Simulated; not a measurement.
# F6Hg2Cs2, a composed functional: a self-consistent calculation at fixed positions

Program: an electronic-structure code (development build), plane waves with its own PAW datasets. The cell is a known structure type with other elements put in, at an estimated volume. It was generated, and needn't be a real material.

## Input

Lengths are in Å, energies in eV and positions fractional. Keys for the starting density, mixing and convergence are left out.

```yaml
crystal:
  lattice:
    - [-3.346735, 3.346735, 4.394234]
    - [3.346735, -3.346735, 4.394234]
    - [3.346735, 3.346735, -4.394234]
  atoms:
    - { symbol: F, position: [0.73, 0.23, 0.96] }
    - { symbol: F, position: [0.23, 0.27, 0.5] }
    - { symbol: F, position: [0.27, 0.77, 0.04] }
    - { symbol: F, position: [0.77, 0.73, 0.5] }
    - { symbol: Hg, position: [0.5, 0.0, 0.5] }
    - { symbol: Hg, position: [0.0, 0.5, 0.5] }
    - { symbol: Cs, position: [0.25, 0.25, 0.0] }
    - { symbol: Cs, position: [0.75, 0.75, 0.0] }
    - { symbol: F, position: [0.75, 0.25, 0.5] }
    - { symbol: F, position: [0.25, 0.75, 0.5] }
kpoints:
  mp_grid: { grid: [4, 4, 4], shift: [0.5, 0.5, 0.5] }
magnetization:
  spin_polarized: false
scf:
  occupations: { method: fermi_dirac }
  lower_state_search: "off"
hamiltonian:
  pseudopotentials: { kind: paw }
  xc: { exchange: r2scan, correlation: pbesol }
basis:
  ecutwfc: 500
```

## Result

- Free energy: -43948.4769 eV per cell, -4394.8477 eV per atom (its zero depends on the PAW datasets)
- Energy extrapolated to zero smearing: -43948.4768 eV per cell
- Valence electrons: 100
- k-points at the start of the run: 11
- Spin: not polarised

Electrons near each atom are the smooth valence density's integral over a sphere (radii in Å: F 0.96, Hg 1.40, Cs 1.40). The spheres may overlap, only waves up to 11 Å⁻¹ are summed, and the values aren't ionic charges.

| Atom | Electrons |
|---|---|
| F 1 | 6.71 |
| F 2 | 6.71 |
| F 3 | 6.71 |
| F 4 | 6.71 |
| Hg 5 | 18.44 |
| Hg 6 | 18.44 |
| Cs 7 | 6.69 |
| Cs 8 | 6.69 |
| F 9 | 6.73 |
| F 10 | 6.73 |

Long-wave Fourier components of the smooth valence density, as its integral over the cell times exp(-iG·r), in electrons:

| h k l | d, Å | Re | Im |
|---|---|---|---|
| 0 0 1 | 4.733 | -34.5 | 0.00 |
| 1 -1 0 | 4.733 | -34.5 | 0.00 |
| 1 1 -1 | 4.394 | 33.7 | 0.00 |
| 1 -1 1 | 3.347 | 23.3 | 0.00 |
| 1 -1 -1 | 3.347 | 23.3 | 0.00 |
| 0 2 -1 | 3.220 | -22.1 | 0.00 |
| 1 1 0 | 3.220 | -22.1 | 0.00 |
| 1 1 -2 | 3.220 | -22.1 | 0.00 |
| 2 0 -1 | 3.220 | -22.1 | 0.00 |
| 0 1 1 | 2.834 | 5.26 | 0.00 |
| 0 1 -2 | 2.834 | -5.26 | 0.00 |
| 1 0 1 | 2.834 | -5.26 | 0.00 |
| 1 0 -2 | 2.834 | 5.26 | 0.00 |
| 1 -2 0 | 2.834 | -5.26 | 0.00 |

This state isn't known to be the ground state.
